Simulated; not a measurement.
# Pd6Yb2B2, RPBE: a self-consistent calculation at fixed positions

Program: an electronic-structure code (development build), plane waves with its own PAW datasets. The cell is strained, with displaced atoms. It was generated, and needn't be a real material.

## Input

Lengths are in Å, energies in eV and positions fractional. Keys for the starting density, mixing and convergence are left out.

```yaml
crystal:
  lattice:
    - [4.023378, 0.019491, -4.037577]
    - [0.018599, 4.021117, -0.000892]
    - [4.015435, 0.017708, 4.029634]
  atoms:
    - { symbol: Pd, position: [0.231439, 0.500329, 0.755338] }
    - { symbol: Pd, position: [0.749011, 0.496425, 0.259793] }
    - { symbol: Pd, position: [0.992707, 0.986011, 0.487195] }
    - { symbol: Pd, position: [0.500136, 0.016877, 0.975666] }
    - { symbol: Pd, position: [0.254739, 0.518431, 0.278203] }
    - { symbol: Pd, position: [0.739607, 0.485312, 0.770592] }
    - { symbol: Yb, position: [0.015776, 0.999213, 0.003924] }
    - { symbol: Yb, position: [0.499371, 0.997634, 0.518654] }
    - { symbol: B, position: [0.999491, 0.478643, 0.510016] }
    - { symbol: B, position: [0.48924, 0.489344, 0.014297] }
kpoints:
  mp_grid: { grid: [3, 5, 3], shift: [0.5, 0.5, 0.0] }
magnetization:
  spin_polarized: false
scf:
  occupations: { method: gaussian, width: 0.0816 }
  lower_state_search: "off"
hamiltonian:
  pseudopotentials: { kind: paw }
  xc: rpbe
basis:
  ecutwfc: 420
```

## Result

- Free energy: -69812.6325 eV per cell, -6981.2632 eV per atom (its zero depends on the PAW datasets)
- Energy extrapolated to zero smearing: -69812.6121 eV per cell
- Valence electrons: 162
- k-points at the start of the run: 23
- Spin: not polarised

Electrons near each atom are the smooth valence density's integral over a sphere (radii in Å: Pd 1.40, Yb 1.40, B 1.15). The spheres may overlap, only waves up to 11 Å⁻¹ are summed, and the values aren't ionic charges.

| Atom | Electrons |
|---|---|
| Pd 1 | 17.95 |
| Pd 2 | 17.83 |
| Pd 3 | 17.90 |
| Pd 4 | 17.93 |
| Pd 5 | 17.91 |
| Pd 6 | 17.87 |
| Yb 7 | 22.38 |
| Yb 8 | 22.41 |
| B 9 | 3.90 |
| B 10 | 3.79 |

Long-wave Fourier components of the smooth valence density, as its integral over the cell times exp(-iG·r), in electrons:

| h k l | d, Å | Re | Im |
|---|---|---|---|
| 1 0 0 | 5.700 | 0.12 | -1.51 |
| 0 0 1 | 5.689 | -1.20 | 3.16 |
| 1 0 -1 | 4.034 | 6.02 | 4.82 |
| 0 1 0 | 4.021 | 6.30 | -0.24 |
| 1 0 1 | 4.019 | 6.51 | -4.07 |
| 1 1 0 | 3.296 | 2.60 | 0.98 |
| 0 1 1 | 3.293 | 3.45 | -0.44 |
| 1 -1 0 | 3.275 | -3.12 | -3.38 |
| 0 1 -1 | 3.274 | -1.61 | -5.25 |
| 1 1 1 | 2.856 | 11.6 | -9.98 |
| 2 0 0 | 2.850 | 12.2 | -5.37 |
| 1 1 -1 | 2.848 | 12.5 | 3.05 |
| 1 -1 -1 | 2.847 | 12.3 | 0.48 |
| 0 0 2 | 2.844 | 12.1 | 9.12 |

This state isn't known to be the ground state.
